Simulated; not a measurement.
# Cs2Se6Eu2Zn2, r2SCAN +U: a self-consistent calculation at fixed positions

Program: an electronic-structure code (development build), plane waves with its own PAW datasets. The cell is a known structure type with other elements put in, then strained and with its atoms displaced. It was generated, and needn't be a real material.

## Input

Lengths are in Å, energies in eV and positions fractional. Keys for the starting density, mixing and convergence are left out.

```yaml
crystal:
  lattice:
    - [4.270582, -8.5e-05, -0.014076]
    - [2.135453, -8.13229, -0.002997]
    - [0.037175, 0.005613, -11.233391]
  atoms:
    - { symbol: Cs, position: [0.765543, 0.49559, 0.743769] }
    - { symbol: Cs, position: [0.280276, 0.489624, 0.24469] }
    - { symbol: Se, position: [0.064938, 0.897823, 0.732665] }
    - { symbol: Se, position: [0.944877, 0.074797, 0.235231] }
    - { symbol: Eu, position: [0.972245, 0.990117, 0.997173] }
    - { symbol: Eu, position: [0.984167, 0.009005, 0.493448] }
    - { symbol: Se, position: [0.359734, 0.240773, 0.951678] }
    - { symbol: Se, position: [0.619653, 0.744744, 0.43826] }
    - { symbol: Se, position: [0.600265, 0.782862, 0.060922] }
    - { symbol: Se, position: [0.379446, 0.269294, 0.56415] }
    - { symbol: Zn, position: [0.482992, 0.08623, 0.743795] }
    - { symbol: Zn, position: [0.510787, 0.898942, 0.248723] }
kpoints:
  mp_grid: { grid: [4, 3, 2], shift: [0.0, 0.0, 0.0] }
magnetization:
  spin_polarized: false
scf:
  occupations: { method: fermi_dirac }
hamiltonian:
  pseudopotentials: { kind: paw }
  xc: r2scan
  hubbard: { projectors: atomic, sites: [{ species: Eu, l: f, u_eff: 6.38 }] }
basis:
  ecutwfc: 500
```

## Result

- Free energy: -68454.4327 eV per cell, -5704.5361 eV per atom (its zero depends on the PAW datasets)
- Energy extrapolated to zero smearing: -68454.4326 eV per cell
- Valence electrons: 172
- k-points at the start of the run: 14
- Spin: not polarised

Electrons near each atom are the smooth valence density's integral over a sphere (radii in Å: Cs 1.40, Se 1.40, Eu 1.40, Zn 1.40). The spheres may overlap, only waves up to 11 Å⁻¹ are summed, and the values aren't ionic charges.

| Atom | Electrons |
|---|---|
| Cs 1 | 6.68 |
| Cs 2 | 6.68 |
| Se 3 | 15.11 |
| Se 4 | 15.19 |
| Eu 5 | 14.56 |
| Eu 6 | 14.44 |
| Se 7 | 15.04 |
| Se 8 | 15.05 |
| Se 9 | 15.24 |
| Se 10 | 15.05 |
| Zn 11 | 11.13 |
| Zn 12 | 11.37 |

Eigenvalues of the Hubbard occupation matrices (for one spin):

- Eu 5 4f: 0.00 0.01 0.01 0.03 1.00 1.00 1.00
- Eu 6 4f: 0.00 0.01 0.02 0.02 1.00 1.00 1.00

Long-wave Fourier components of the smooth valence density, as its integral over the cell times exp(-iG·r), in electrons:

| h k l | d, Å | Re | Im |
|---|---|---|---|
| 0 0 1 | 11.233 | -0.06 | -1.34 |
| 0 1 0 | 8.132 | 61.4 | 2.25 |
| 0 1 -1 | 6.590 | -12.1 | 2.08 |
| 0 1 1 | 6.584 | 23.0 | -3.07 |
| 0 0 2 | 5.617 | 8.15 | -8.05 |
| 0 1 -2 | 4.624 | 0.05 | 0.44 |
| 0 1 2 | 4.619 | -3.87 | -7.03 |
| 1 1 0 | 4.130 | -4.11 | 3.20 |
| 1 0 0 | 4.130 | -9.74 | -0.20 |
| 0 2 0 | 4.066 | 1.36 | 9.56 |
| 1 0 1 | 3.885 | 14.2 | 1.20 |
| 1 1 1 | 3.885 | -21.6 | -0.81 |
| 1 1 -1 | 3.869 | 13.6 | 1.90 |
| 1 0 -1 | 3.868 | -14.6 | -2.90 |

This state isn't known to be the ground state.
